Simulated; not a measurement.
# BiNaF6, a composed functional: a self-consistent calculation at fixed positions

Program: an electronic-structure code (development build), plane waves with its own PAW datasets. The cell matches entry 1527497 of the Crystallography Open Database, at 1.019 times its volume per atom.

## Input

Lengths are in Å, energies in eV and positions fractional. Keys for the starting density, mixing and convergence are left out.

```yaml
crystal:
  lattice:
    - [5.502295, 0.0, 0.0]
    - [-2.751148, 4.765131, 0.0]
    - [0.0, -3.17675, 5.085025]
  atoms:
    - { symbol: Bi, position: [0.0, 0.0, 0.0] }
    - { symbol: Na, position: [0.5, 0.0, 0.5] }
    - { symbol: F, position: [0.399, 0.214, 0.24] }
    - { symbol: F, position: [0.026, 0.425, 0.24] }
    - { symbol: F, position: [0.815, 0.841, 0.24] }
    - { symbol: F, position: [0.601, 0.786, 0.76] }
    - { symbol: F, position: [0.974, 0.575, 0.76] }
    - { symbol: F, position: [0.185, 0.159, 0.76] }
kpoints:
  mp_grid: { grid: [3, 3, 2], shift: [0, 0, 0] }
magnetization:
  spin_polarized: false
scf:
  occupations: { method: fermi_dirac, width: 0.0316 }
hamiltonian:
  pseudopotentials: { kind: paw }
  xc:
    exchange: pbe
    correlation: pbe
    exx: [{ coeff: 0.385, omega: 1.197 }, { coeff: 0.115 }]
basis:
  ecutwfc: 420
```

## Result

The hybrid ran on the mesh above. Its free energy and density were then corrected to a 4×5×4 mesh, by adding the change that a PBE run showed between the two meshes.

- Free energy: -18732.7907 eV per cell, -2341.5988 eV per atom (its zero depends on the PAW datasets)
- Valence electrons: 66
- k-points at the start of the run: 10
- Spin: not polarised

Electrons near each atom are the smooth valence density's integral over a sphere (radii in Å: Bi 1.40, Na 1.40, F 0.96). The spheres may overlap, only waves up to 11 Å⁻¹ are summed, and the values aren't ionic charges.

| Atom | Electrons |
|---|---|
| Bi 1 | 13.07 |
| Na 2 | 8.13 |
| F 3 | 6.70 |
| F 4 | 6.70 |
| F 5 | 6.70 |
| F 6 | 6.70 |
| F 7 | 6.70 |
| F 8 | 6.70 |

Long-wave Fourier components of the smooth valence density, as its integral over the cell times exp(-iG·r), in electrons:

| h k l | d, Å | Re | Im |
|---|---|---|---|
| 0 0 1 | 5.085 | 5.85 | 0.00 |
| 0 1 -1 | 4.548 | 10.4 | 0.00 |
| 1 -1 0 | 4.548 | 10.4 | 0.00 |
| 1 0 0 | 4.548 | 10.4 | 0.00 |
| 0 1 0 | 4.041 | 15.5 | 0.00 |
| 1 -1 1 | 4.041 | 15.5 | 0.00 |
| 1 0 -1 | 4.041 | 15.5 | 0.00 |
| 0 1 -2 | 2.978 | 16.4 | 0.00 |
| 1 -1 -1 | 2.978 | 16.4 | 0.00 |
| 1 0 1 | 2.978 | 16.4 | 0.00 |
| 1 -2 1 | 2.751 | -0.27 | 0.00 |
| 2 -1 0 | 2.751 | -0.27 | 0.00 |
| 1 1 -1 | 2.751 | -0.27 | 0.00 |
| 0 1 1 | 2.570 | -5.73 | 0.00 |

This state isn't known to be the ground state.
